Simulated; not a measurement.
# O6VSr2Ni, a composed functional: a self-consistent calculation at fixed positions

Program: an electronic-structure code (development build), plane waves with its own PAW datasets. The cell is a known structure type with other elements put in, then strained and with its atoms displaced. It was generated, and needn't be a real material.

## Input

Lengths are in Å, energies in eV and positions fractional. Keys for the starting density, mixing and convergence are left out.

```yaml
crystal:
  lattice:
    - [-0.068462, 3.938096, 3.933057]
    - [3.896791, -0.046102, 3.910697]
    - [3.853148, 3.872094, -0.002459]
  atoms:
    - { symbol: O, position: [0.735592, 0.240075, 0.269314] }
    - { symbol: O, position: [0.265683, 0.754084, 0.239741] }
    - { symbol: O, position: [0.271956, 0.733251, 0.760145] }
    - { symbol: O, position: [0.740973, 0.260015, 0.765752] }
    - { symbol: O, position: [0.235914, 0.265442, 0.739942] }
    - { symbol: O, position: [0.744492, 0.747905, 0.262219] }
    - { symbol: V, position: [0.987774, 0.03059, 0.984809] }
    - { symbol: Sr, position: [0.262373, 0.281514, 0.235416] }
    - { symbol: Sr, position: [0.774407, 0.73246, 0.735559] }
    - { symbol: Ni, position: [0.510304, 0.50086, 0.498165] }
kpoints:
  mp_grid: { grid: [2, 2, 3], shift: [0, 0, 0] }
magnetization:
  spin_polarized: false
scf:
  occupations: { method: fermi_dirac, width: 0.0253 }
hamiltonian:
  pseudopotentials: { kind: paw }
  xc: { preset: r2scan0, exx: 0.305 }
basis:
  ecutwfc: 500
```

## Result

The hybrid ran on the mesh above. Its free energy and density were then corrected to a 4×4×4 mesh, by adding the change that an r2SCAN run showed between the two meshes.

- Free energy: -19280.9896 eV per cell, -1928.0990 eV per atom (its zero depends on the PAW datasets)
- Valence electrons: 87
- k-points at the start of the run: 8
- Spin: not polarised

Electrons near each atom are the smooth valence density's integral over a sphere (radii in Å: O 0.95, V 1.40, Sr 1.40, Ni 1.38). The spheres may overlap, only waves up to 11 Å⁻¹ are summed, and the values aren't ionic charges.

| Atom | Electrons |
|---|---|
| O 1 | 5.73 |
| O 2 | 5.67 |
| O 3 | 5.69 |
| O 4 | 5.75 |
| O 5 | 5.72 |
| O 6 | 5.70 |
| V 7 | 12.88 |
| Sr 8 | 8.03 |
| Sr 9 | 8.01 |
| Ni 10 | 18.33 |

Long-wave Fourier components of the smooth valence density, as its integral over the cell times exp(-iG·r), in electrons:

| h k l | d, Å | Re | Im |
|---|---|---|---|
| 1 0 0 | 4.587 | -6.65 | 1.71 |
| 0 1 0 | 4.552 | -8.66 | -1.59 |
| 0 0 1 | 4.485 | -5.59 | 0.71 |
| 1 1 1 | 4.481 | -2.41 | 0.55 |
| 1 0 1 | 3.927 | 22.1 | 0.90 |
| 1 1 0 | 3.923 | 22.4 | -0.49 |
| 0 1 1 | 3.908 | 22.4 | -2.45 |
| 1 -1 0 | 2.811 | 20.0 | 2.31 |
| 2 1 1 | 2.782 | 19.9 | -2.92 |
| 1 0 -1 | 2.777 | 20.0 | -4.08 |
| 0 1 -1 | 2.768 | 19.6 | -1.48 |
| 1 2 1 | 2.760 | 19.5 | -4.62 |
| 1 1 2 | 2.731 | 19.9 | 2.13 |
| 2 0 1 | 2.390 | -5.82 | 3.44 |

This state isn't known to be the ground state.
